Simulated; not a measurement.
# SnYPd2, a composed functional with spin-orbit coupling: a self-consistent calculation at fixed positions

Program: an electronic-structure code (development build), plane waves with its own PAW datasets. The cell is a known structure type with other elements put in, at an estimated volume. It was generated, and needn't be a real material.

## Input

Lengths are in Å, energies in eV and positions fractional. Keys for the starting density, mixing and convergence are left out.

```yaml
crystal:
  lattice:
    - [0.0, 3.330137, 3.330137]
    - [3.330137, 0.0, 3.330137]
    - [3.330137, 3.330137, 0.0]
  atoms:
    - { symbol: Sn, position: [0.5, 0.5, 0.5] }
    - { symbol: "Y", position: [0.0, 0.0, 0.0] }
    - { symbol: Pd, position: [0.25, 0.25, 0.25] }
    - { symbol: Pd, position: [0.75, 0.75, 0.75] }
kpoints:
  mp_grid: { grid: [3, 3, 3], shift: [0, 0, 0] }
magnetization:
  noncollinear: true
  spin_orbit: true
scf:
  occupations: { method: fermi_dirac }
hamiltonian:
  pseudopotentials: { kind: paw_fr }
  xc:
    exchange: pbe
    correlation: pbe
    exx: { coeff: 0.373, omega: 0.125 }
basis:
  ecutwfc: 420
```

## Result

The hybrid ran on the mesh above. Its free energy and density were then corrected to a 5×5×5 mesh, by adding the change that a PBE run showed between the two meshes.

- Free energy: -23829.5417 eV per cell, -5957.3854 eV per atom (its zero depends on the PAW datasets)
- Valence electrons: 61
- k-points at the start of the run: 4
- Spin: spinor wavefunctions, with every site's spin moment under 0.01 μB

Electrons near each atom are the smooth valence density's integral over a sphere (radii in Å: Sn 1.40, Y 1.40, Pd 1.40). The spheres may overlap, only waves up to 11 Å⁻¹ are summed, and the values aren't ionic charges.

| Atom | Electrons |
|---|---|
| Sn 1 | 12.37 |
| Y 2 | 8.92 |
| Pd 3 | 17.47 |
| Pd 4 | 17.47 |

Long-wave Fourier components of the smooth valence density, as its integral over the cell times exp(-iG·r), in electrons:

| h k l | d, Å | Re | Im |
|---|---|---|---|
| 0 0 1 | 3.845 | -3.16 | 0.00 |
| 0 1 0 | 3.845 | -3.16 | 0.00 |
| 1 0 0 | 3.845 | -3.16 | 0.00 |
| 1 1 1 | 3.845 | -3.16 | 0.00 |
| 0 1 1 | 3.330 | -10.6 | 0.00 |
| 1 0 1 | 3.330 | -10.6 | 0.00 |
| 1 1 0 | 3.330 | -10.6 | 0.00 |
| 0 1 -1 | 2.355 | 28.6 | 0.00 |
| 1 0 -1 | 2.355 | 28.6 | 0.00 |
| 1 1 2 | 2.355 | 28.6 | 0.00 |
| 1 -1 0 | 2.355 | 28.6 | 0.00 |
| 1 2 1 | 2.355 | 28.6 | 0.00 |
| 2 1 1 | 2.355 | 28.6 | 0.00 |
| 1 1 -1 | 2.008 | -2.39 | 0.00 |

This state isn't known to be the ground state.
